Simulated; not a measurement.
# Sr2CePtO6, r2SCAN: a self-consistent calculation at fixed positions

Program: an electronic-structure code (development build), plane waves with its own PAW datasets. The cell is a known structure type with other elements put in, at an estimated volume. It was generated, and needn't be a real material.

## Input

Lengths are in Å, energies in eV and positions fractional. Keys for the starting density, mixing and convergence are left out.

```yaml
crystal:
  lattice:
    - [0.0, 4.12345259, 4.12345259]
    - [4.12345259, 0.0, 4.12345259]
    - [4.12345259, 4.12345259, 0.0]
  atoms:
    - { symbol: Sr, position: [0.25, 0.25, 0.25] }
    - { symbol: Sr, position: [0.75, 0.75, 0.75] }
    - { symbol: Ce, position: [0.5, 0.5, 0.5] }
    - { symbol: Pt, position: [0.0, 0.0, 0.0] }
    - { symbol: O, position: [0.752, 0.248, 0.248] }
    - { symbol: O, position: [0.248, 0.752, 0.248] }
    - { symbol: O, position: [0.248, 0.752, 0.752] }
    - { symbol: O, position: [0.752, 0.248, 0.752] }
    - { symbol: O, position: [0.248, 0.248, 0.752] }
    - { symbol: O, position: [0.752, 0.752, 0.248] }
kpoints:
  mp_grid: { grid: [4, 4, 4], shift: [0.0, 0.0, 0.0] }
magnetization:
  spin_polarized: false
scf:
  occupations: { method: methfessel_paxton, width: 0.022 }
  lower_state_search: standard
hamiltonian:
  pseudopotentials: { kind: paw }
  xc: r2scan
basis:
  ecutwfc: 500
```

## Result

- Free energy: -29657.5537 eV per cell, -2965.7554 eV per atom (its zero depends on the PAW datasets)
- Energy extrapolated to zero smearing: -29657.5537 eV per cell
- Valence electrons: 86
- k-points at the start of the run: 8
- Spin: not polarised

Electrons near each atom are the smooth valence density's integral over a sphere (radii in Å: Sr 1.40, Ce 1.40, Pt 1.40, O 0.95). The spheres may overlap, only waves up to 11 Å⁻¹ are summed, and the values aren't ionic charges.

| Atom | Electrons |
|---|---|
| Sr 1 | 7.94 |
| Sr 2 | 7.94 |
| Ce 3 | 10.19 |
| Pt 4 | 17.33 |
| O 5 | 5.74 |
| O 6 | 5.74 |
| O 7 | 5.74 |
| O 8 | 5.74 |
| O 9 | 5.74 |
| O 10 | 5.74 |

Long-wave Fourier components of the smooth valence density, as the integral over the cell of the density times exp(-iG·r), in electrons:

| h k l | d, Å | Re | Im |
|---|---|---|---|
| 0 0 1 | 4.761 | 6.78 | 0.00 |
| 0 1 0 | 4.761 | 6.78 | 0.00 |
| 1 0 0 | 4.761 | 6.78 | 0.00 |
| 1 1 1 | 4.761 | 6.78 | 0.00 |
| 0 1 1 | 4.123 | 18.3 | 0.00 |
| 1 0 1 | 4.123 | 18.3 | 0.00 |
| 1 1 0 | 4.123 | 18.3 | 0.00 |
| 0 1 -1 | 2.916 | 14.7 | 0.00 |
| 1 0 -1 | 2.916 | 14.7 | 0.00 |
| 1 1 2 | 2.916 | 14.7 | 0.00 |
| 1 2 1 | 2.916 | 14.7 | 0.00 |
| 1 -1 0 | 2.916 | 14.7 | 0.00 |
| 2 1 1 | 2.916 | 14.7 | 0.00 |
| 1 1 -1 | 2.486 | 5.63 | 0.00 |

This state isn't known to be the ground state. Spin polarisation was switched off, and a magnetic state may lie much lower.
